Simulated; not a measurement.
# Mg2Mn2In2, PBE with spin-orbit coupling: a self-consistent calculation at fixed positions

Program: an electronic-structure code (development build), plane waves with its own PAW datasets. The cell is a known structure type with other elements put in, at an estimated volume. It was generated, and needn't be a real material.

## Input

Lengths are in Å, energies in eV and positions fractional. Keys for the starting density, mixing and convergence are left out.

```yaml
crystal:
  lattice:
    - [4.124937, 0.0, 0.0]
    - [0.0, 4.124937, 0.0]
    - [0.0, 0.0, 6.817647]
  atoms:
    - { symbol: Mg, position: [0.0, 0.5, 0.165] }
    - { symbol: Mg, position: [0.5, 0.0, 0.835] }
    - { symbol: Mn, position: [0.0, 0.0, 0.0] }
    - { symbol: Mn, position: [0.5, 0.5, 0.0] }
    - { symbol: In, position: [0.0, 0.5, 0.742] }
    - { symbol: In, position: [0.5, 0.0, 0.258] }
kpoints:
  mp_grid: { grid: [5, 5, 3], shift: [0.0, 0.0, 0.0] }
magnetization:
  noncollinear: true
  spin_orbit: true
scf:
  occupations: { method: fermi_dirac, width: 0.0522 }
hamiltonian:
  pseudopotentials: { kind: paw_fr }
  xc: pbe
basis:
  ecutwfc: 420
```

## Result

- Free energy: -22840.0171 eV per cell, -3806.6695 eV per atom (its zero depends on the PAW datasets)
- Energy extrapolated to zero smearing: -22839.9635 eV per cell
- Valence electrons: 76
- k-points at the start of the run: 12
- Spin: spinor wavefunctions, with every site's spin moment under 0.01 μB

Electrons near each atom are the smooth valence density's integral over a sphere (radii in Å: Mg 1.40, Mn 1.40, In 1.40). The spheres may overlap, only waves up to 11 Å⁻¹ are summed, and the values aren't ionic charges.

| Atom | Electrons |
|---|---|
| Mg 1 | 9.62 |
| Mg 2 | 9.62 |
| Mn 3 | 14.86 |
| Mn 4 | 14.86 |
| In 5 | 11.60 |
| In 6 | 11.60 |

Long-wave Fourier components of the smooth valence density, as its integral over the cell times exp(-iG·r), in electrons:

| h k l | d, Å | Re | Im |
|---|---|---|---|
| 0 0 1 | 6.818 | 36.1 | 0.00 |
| 0 1 1 | 3.529 | 0.00 | -4.08 |
| 0 1 -1 | 3.529 | 0.00 | 4.08 |
| 1 0 1 | 3.529 | 0.00 | 4.08 |
| 1 0 -1 | 3.529 | 0.00 | -4.08 |
| 0 0 2 | 3.409 | -1.31 | 0.00 |
| 1 1 0 | 2.917 | -8.07 | 0.00 |
| 1 -1 0 | 2.917 | -8.07 | 0.00 |
| 1 1 1 | 2.682 | 13.0 | 0.00 |
| 1 1 -1 | 2.682 | 13.0 | 0.00 |
| 1 -1 1 | 2.682 | 13.0 | 0.00 |
| 1 -1 -1 | 2.682 | 13.0 | 0.00 |
| 0 1 2 | 2.628 | 0.00 | 13.1 |
| 0 1 -2 | 2.628 | 0.00 | -13.1 |

A later search on this cell and these settings reached a state 165 meV per atom lower, so the state above isn't the ground state.
